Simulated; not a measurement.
# As2Tl3, a composed functional: a self-consistent calculation at fixed positions

Program: an electronic-structure code (development build), plane waves with its own PAW datasets. The cell is a known structure type with other elements put in, at an estimated volume. It was generated, and needn't be a real material.

## Input

Lengths are in Å, energies in eV and positions fractional. Keys for the starting density, mixing and convergence are left out.

```yaml
crystal:
  lattice:
    - [2.002998, 3.469292, 0.0]
    - [-2.002998, 3.469292, 0.0]
    - [0.0, -2.312862, 9.538358]
  atoms:
    - { symbol: As, position: [0.3988, 0.3988, 0.1964] }
    - { symbol: As, position: [0.6012, 0.6012, 0.8036] }
    - { symbol: Tl, position: [0.7872, 0.7872, 0.3616] }
    - { symbol: Tl, position: [0.2128, 0.2128, 0.6384] }
    - { symbol: Tl, position: [0.0, 0.0, 0.0] }
kpoints:
  mp_grid: { grid: [5, 5, 2], shift: [0.0, 0.0, 0.0] }
magnetization:
  spin_polarized: false
scf:
  occupations: { method: fermi_dirac }
  lower_state_search: "off"
hamiltonian:
  pseudopotentials: { kind: paw }
  xc: { exchange: r2scan, correlation: pbesol }
basis:
  ecutwfc: 500
```

## Result

- Free energy: -44158.6501 eV per cell, -8831.7300 eV per atom (its zero depends on the PAW datasets)
- Energy extrapolated to zero smearing: -44158.6044 eV per cell
- Valence electrons: 69
- k-points at the start of the run: 18
- Spin: not polarised

Electrons near each atom are the smooth valence density's integral over a sphere (radii in Å: As 1.40, Tl 1.40). The spheres may overlap, only waves up to 11 Å⁻¹ are summed, and the values aren't ionic charges.

| Atom | Electrons |
|---|---|
| As 1 | 14.04 |
| As 2 | 14.04 |
| Tl 3 | 11.26 |
| Tl 4 | 11.26 |
| Tl 5 | 11.19 |

Long-wave Fourier components of the smooth valence density, as its integral over the cell times exp(-iG·r), in electrons:

| h k l | d, Å | Re | Im |
|---|---|---|---|
| 0 0 1 | 9.538 | 5.96 | 0.00 |
| 0 0 2 | 4.769 | -13.2 | 0.00 |
| 0 1 0 | 3.444 | -6.07 | 0.00 |
| 1 0 0 | 3.444 | -6.07 | 0.00 |
| 1 1 -1 | 3.444 | -6.07 | 0.00 |
| 0 1 -1 | 3.372 | 0.29 | 0.00 |
| 1 0 -1 | 3.372 | 0.29 | 0.00 |
| 1 1 0 | 3.372 | 0.28 | 0.00 |
| 0 0 3 | 3.179 | 2.12 | 0.00 |
| 0 1 1 | 3.122 | -1.35 | 0.00 |
| 1 0 1 | 3.122 | -1.35 | 0.00 |
| 1 1 -2 | 3.122 | -1.35 | 0.00 |
| 0 1 -2 | 2.967 | 39.4 | 0.00 |
| 1 0 -2 | 2.967 | 39.4 | 0.00 |

This state isn't known to be the ground state.
